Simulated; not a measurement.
# LuRu, r2SCAN: a self-consistent calculation at fixed positions

Program: an electronic-structure code (development build), plane waves with its own PAW datasets. The cell is a known structure type with other elements put in, at an estimated volume. It was generated, and needn't be a real material.

## Input

Lengths are in Å, energies in eV and positions fractional. Keys for the starting density, mixing and convergence are left out.

```yaml
crystal:
  lattice:
    - [3.369328, 0.0, 0.0]
    - [0.0, 3.369328, 0.0]
    - [0.0, 0.0, 3.369328]
  atoms:
    - { symbol: Lu, position: [0.0, 0.0, 0.0] }
    - { symbol: Ru, position: [0.5, 0.5, 0.5] }
kpoints:
  mp_grid: { grid: [5, 5, 5], shift: [0.0, 0.0, 0.0] }
magnetization:
  spin_polarized: false
scf:
  occupations: { method: tetrahedron }
  lower_state_search: "off"
hamiltonian:
  pseudopotentials: { kind: paw }
  xc: r2scan
basis:
  ecutwfc: 500
```

## Result

- Free energy: -20635.1812 eV per cell, -10317.5906 eV per atom (its zero depends on the PAW datasets)
- Valence electrons: 41
- k-points at the start of the run: 10
- Spin: not polarised

Electrons near each atom are the smooth valence density's integral over a sphere (radii in Å: Lu 1.40, Ru 1.40). The spheres may overlap, only waves up to 11 Å⁻¹ are summed, and the values aren't ionic charges.

| Atom | Electrons |
|---|---|
| Lu 1 | 23.06 |
| Ru 2 | 15.13 |

Long-wave Fourier components of the smooth valence density, as its integral over the cell times exp(-iG·r), in electrons:

| h k l | d, Å | Re | Im |
|---|---|---|---|
| 0 0 1 | 3.369 | 7.64 | 0.00 |
| 0 1 0 | 3.369 | 7.64 | 0.00 |
| 1 0 0 | 3.369 | 7.64 | 0.00 |
| 0 1 1 | 2.382 | 22.2 | 0.00 |
| 0 1 -1 | 2.382 | 22.2 | 0.00 |
| 1 0 1 | 2.382 | 22.2 | 0.00 |
| 1 0 -1 | 2.382 | 22.2 | 0.00 |
| 1 1 0 | 2.382 | 22.2 | 0.00 |
| 1 -1 0 | 2.382 | 22.2 | 0.00 |
| 1 1 1 | 1.945 | 6.74 | 0.00 |
| 1 1 -1 | 1.945 | 6.74 | 0.00 |
| 1 -1 1 | 1.945 | 6.74 | 0.00 |
| 1 -1 -1 | 1.945 | 6.74 | 0.00 |
| 0 0 2 | 1.685 | 14.3 | 0.00 |

This state isn't known to be the ground state.
